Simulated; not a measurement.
# MgPdMo2P2, r2SCAN: a self-consistent calculation at fixed positions

Program: an electronic-structure code (development build), plane waves with its own PAW datasets. The cell is a stack of two films. It was generated, and needn't be a real material.

## Input

Lengths are in Å, energies in eV and positions fractional. Keys for the starting density, mixing and convergence are left out.

```yaml
crystal:
  lattice:
    - [3.15402, -0.009681, 0.011778]
    - [-0.00973, 3.176383, 0.01205]
    - [0.036298, 0.036951, 9.742562]
  atoms:
    - { symbol: Mg, position: [0.999178, 0.65213, 0.07603] }
    - { symbol: Pd, position: [0.508956, 0.11505, 0.252202] }
    - { symbol: Mo, position: [0.45146, 0.914243, 0.565725] }
    - { symbol: Mo, position: [0.438967, 0.471824, 0.843247] }
    - { symbol: P, position: [0.963095, 0.463991, 0.465715] }
    - { symbol: P, position: [0.942476, 0.993097, 0.759958] }
kpoints:
  mp_grid: { grid: [6, 6, 2], shift: [0.5, 0.5, 0.0] }
magnetization:
  spin_polarized: false
scf:
  occupations: { method: gaussian, width: 0.1858 }
  lower_state_search: "off"
hamiltonian:
  pseudopotentials: { kind: paw }
  xc: r2scan
basis:
  ecutwfc: 500
```

## Result

- Free energy: -20367.2452 eV per cell, -3394.5409 eV per atom (its zero depends on the PAW datasets)
- Energy extrapolated to zero smearing: -20367.2139 eV per cell
- Valence electrons: 66
- k-points at the start of the run: 36
- Spin: not polarised

Electrons near each atom are the smooth valence density's integral over a sphere (radii in Å: Mg 1.40, Pd 1.40, Mo 1.40, P 1.39). The spheres may overlap, only waves up to 11 Å⁻¹ are summed, and the values aren't ionic charges.

| Atom | Electrons |
|---|---|
| Mg 1 | 9.04 |
| Pd 2 | 17.14 |
| Mo 3 | 12.99 |
| Mo 4 | 12.97 |
| P 5 | 4.93 |
| P 6 | 5.39 |

Long-wave Fourier components of the smooth valence density, as its integral over the cell times exp(-iG·r), in electrons:

| h k l | d, Å | Re | Im |
|---|---|---|---|
| 0 0 1 | 9.742 | -0.65 | -1.82 |
| 0 0 2 | 4.871 | -7.39 | -2.62 |
| 0 0 3 | 3.247 | -11.5 | 11.3 |
| 0 1 0 | 3.176 | 3.90 | 0.29 |
| 1 0 0 | 3.154 | -16.4 | -3.61 |
| 0 1 1 | 3.027 | -18.0 | -7.26 |
| 0 1 -1 | 3.013 | -6.48 | 9.71 |
| 1 0 1 | 3.007 | 11.1 | 0.98 |
| 1 0 -1 | 2.994 | 4.17 | -0.58 |
| 0 1 2 | 2.670 | 2.31 | 5.32 |
| 1 0 2 | 2.656 | 13.0 | -7.15 |
| 0 1 -2 | 2.651 | -14.4 | 19.9 |
| 1 0 -2 | 2.638 | 11.7 | 4.84 |
| 0 0 4 | 2.436 | 4.45 | -16.4 |

This state isn't known to be the ground state.
